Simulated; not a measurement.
# NaO2, PBE: a self-consistent calculation at fixed positions

Program: an electronic-structure code (development build), plane waves with its own PAW datasets. The cell is a crystal's, with a point defect. It was generated, and needn't be a real material.

## Input

Lengths are in Å, energies in eV and positions fractional. Keys for the starting density, mixing and convergence are left out.

```yaml
crystal:
  lattice:
    - [1.531547, 2.564875, -0.008649]
    - [-1.44006, 2.512055, -0.002567]
    - [-0.041721, -1.704261, 5.117902]
  atoms:
    - { symbol: Na, position: [0.014622, 0.982893, 0.007093] }
    - { symbol: O, position: [0.253614, 0.232199, 0.690979] }
    - { symbol: O, position: [0.770519, 0.752778, 0.320088] }
kpoints:
  mp_grid: { grid: [7, 7, 4], shift: [0.0, 0.0, 0.0] }
magnetization:
  spin_polarized: false
scf:
  occupations: { method: fermi_dirac }
  lower_state_search: "off"
hamiltonian:
  pseudopotentials: { kind: paw }
  xc: pbe
basis:
  ecutwfc: 420
```

## Result

- Free energy: -2613.6858 eV per cell, -871.2286 eV per atom (its zero depends on the PAW datasets)
- Energy extrapolated to zero smearing: -2613.5666 eV per cell
- Valence electrons: 21
- k-points at the start of the run: 99
- Spin: not polarised

Electrons near each atom are the smooth valence density's integral over a sphere (radii in Å: Na 1.40, O 0.95). The spheres may overlap, only waves up to 11 Å⁻¹ are summed, and the values aren't ionic charges.

| Atom | Electrons |
|---|---|
| Na 1 | 8.53 |
| O 2 | 5.19 |
| O 3 | 5.19 |

Long-wave Fourier components of the smooth valence density, as the integral over the cell of the density times exp(-iG·r), in electrons:

| h k l | d, Å | Re | Im |
|---|---|---|---|
| 0 0 1 | 5.114 | 3.49 | -0.20 |
| 1 0 0 | 2.565 | 6.57 | -0.60 |
| 0 0 2 | 2.557 | 0.88 | -0.18 |
| 1 1 -1 | 2.505 | 8.23 | 0.38 |
| 0 1 0 | 2.491 | 6.55 | 0.68 |
| 1 0 -1 | 2.470 | -0.79 | -0.01 |
| 1 1 0 | 2.406 | -1.05 | 0.30 |
| 0 1 -1 | 2.397 | -0.78 | 0.36 |
| 1 0 1 | 2.149 | 11.2 | -1.39 |
| 1 1 -2 | 2.120 | 10.4 | 0.78 |
| 0 1 1 | 2.110 | 11.0 | 0.42 |
| 1 0 -2 | 1.991 | 9.16 | -0.04 |
| 1 1 1 | 1.951 | 7.92 | -0.32 |
| 0 1 -2 | 1.948 | 8.80 | 1.45 |

This state isn't known to be the ground state.
